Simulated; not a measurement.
# Pt7Sb4Sm3, PBE: a self-consistent calculation at fixed positions

Program: an electronic-structure code (development build), plane waves with its own PAW datasets. The cell is strained, with displaced atoms. It was generated, and needn't be a real material.

## Input

Lengths are in Å, energies in eV and positions fractional. Keys for the starting density, mixing and convergence are left out.

```yaml
crystal:
  lattice:
    - [0.0616, 4.316577, -0.079608]
    - [8.314989, -2.040058, 0.004912]
    - [-1.704211, 2.283191, -8.116261]
  atoms:
    - { symbol: Pt, position: [0.997563, 0.710146, 0.68304] }
    - { symbol: Pt, position: [0.949473, 0.276382, 0.329024] }
    - { symbol: Sb, position: [0.152701, 0.307486, 0.972623] }
    - { symbol: Sb, position: [0.884842, 0.671565, 0.040674] }
    - { symbol: Pt, position: [0.318058, 0.581005, 0.870842] }
    - { symbol: Pt, position: [0.625517, 0.380082, 0.142527] }
    - { symbol: Sm, position: [0.24231, 0.6864, 0.29219] }
    - { symbol: Sm, position: [0.857488, 0.387135, 0.712789] }
    - { symbol: Pt, position: [0.503278, 0.490859, 0.496826] }
    - { symbol: Sm, position: [0.525214, 0.011598, 0.003685] }
    - { symbol: Sb, position: [0.325499, 0.15322, 0.41691] }
    - { symbol: Sb, position: [0.654949, 0.865503, 0.595109] }
    - { symbol: Pt, position: [0.195965, 0.077047, 0.70218] }
    - { symbol: Pt, position: [0.847282, 0.920831, 0.278791] }
kpoints:
  mp_grid: { grid: [5, 3, 3], shift: [0.5, 0.0, 0.5] }
magnetization:
  spin_polarized: false
scf:
  occupations: { method: fermi_dirac }
  lower_state_search: "off"
hamiltonian:
  pseudopotentials: { kind: paw }
  xc: pbe
basis:
  ecutwfc: 420
```

## Result

- Free energy: -138327.4504 eV per cell, -9880.5322 eV per atom (its zero depends on the PAW datasets)
- Energy extrapolated to zero smearing: -138326.2329 eV per cell
- Valence electrons: 234
- k-points at the start of the run: 23
- Spin: not polarised

Electrons near each atom are the smooth valence density's integral over a sphere (radii in Å: Pt 1.40, Sb 1.40, Sm 1.40). The spheres may overlap, only waves up to 11 Å⁻¹ are summed, and the values aren't ionic charges.

| Atom | Electrons |
|---|---|
| Pt 1 | 17.00 |
| Pt 2 | 17.09 |
| Sb 3 | 13.45 |
| Sb 4 | 13.75 |
| Pt 5 | 17.45 |
| Pt 6 | 17.16 |
| Sm 7 | 13.76 |
| Sm 8 | 13.87 |
| Pt 9 | 16.89 |
| Sm 10 | 13.63 |
| Sb 11 | 13.36 |
| Sb 12 | 13.21 |
| Pt 13 | 17.06 |
| Pt 14 | 17.10 |

Long-wave Fourier components of the smooth valence density, as its integral over the cell times exp(-iG·r), in electrons:

| h k l | d, Å | Re | Im |
|---|---|---|---|
| 0 1 0 | 8.163 | -17.5 | -3.26 |
| 0 0 1 | 8.079 | -6.70 | -1.61 |
| 0 1 -1 | 6.447 | 1.11 | 5.20 |
| 0 1 1 | 5.228 | -23.4 | -5.65 |
| 1 -1 1 | 4.092 | -11.2 | -0.32 |
| 1 0 0 | 4.089 | 10.0 | -2.73 |
| 0 2 0 | 4.082 | -2.62 | 1.72 |
| 1 0 1 | 4.054 | 17.7 | 4.60 |
| 0 0 2 | 4.040 | -9.53 | -3.14 |
| 0 2 -1 | 3.990 | -15.2 | -17.7 |
| 0 1 -2 | 3.961 | -22.9 | -3.60 |
| 1 -1 0 | 3.923 | 9.57 | -3.36 |
| 1 1 0 | 3.436 | -6.28 | 4.66 |
| 1 -1 2 | 3.428 | -25.4 | 0.76 |

This state isn't known to be the ground state.
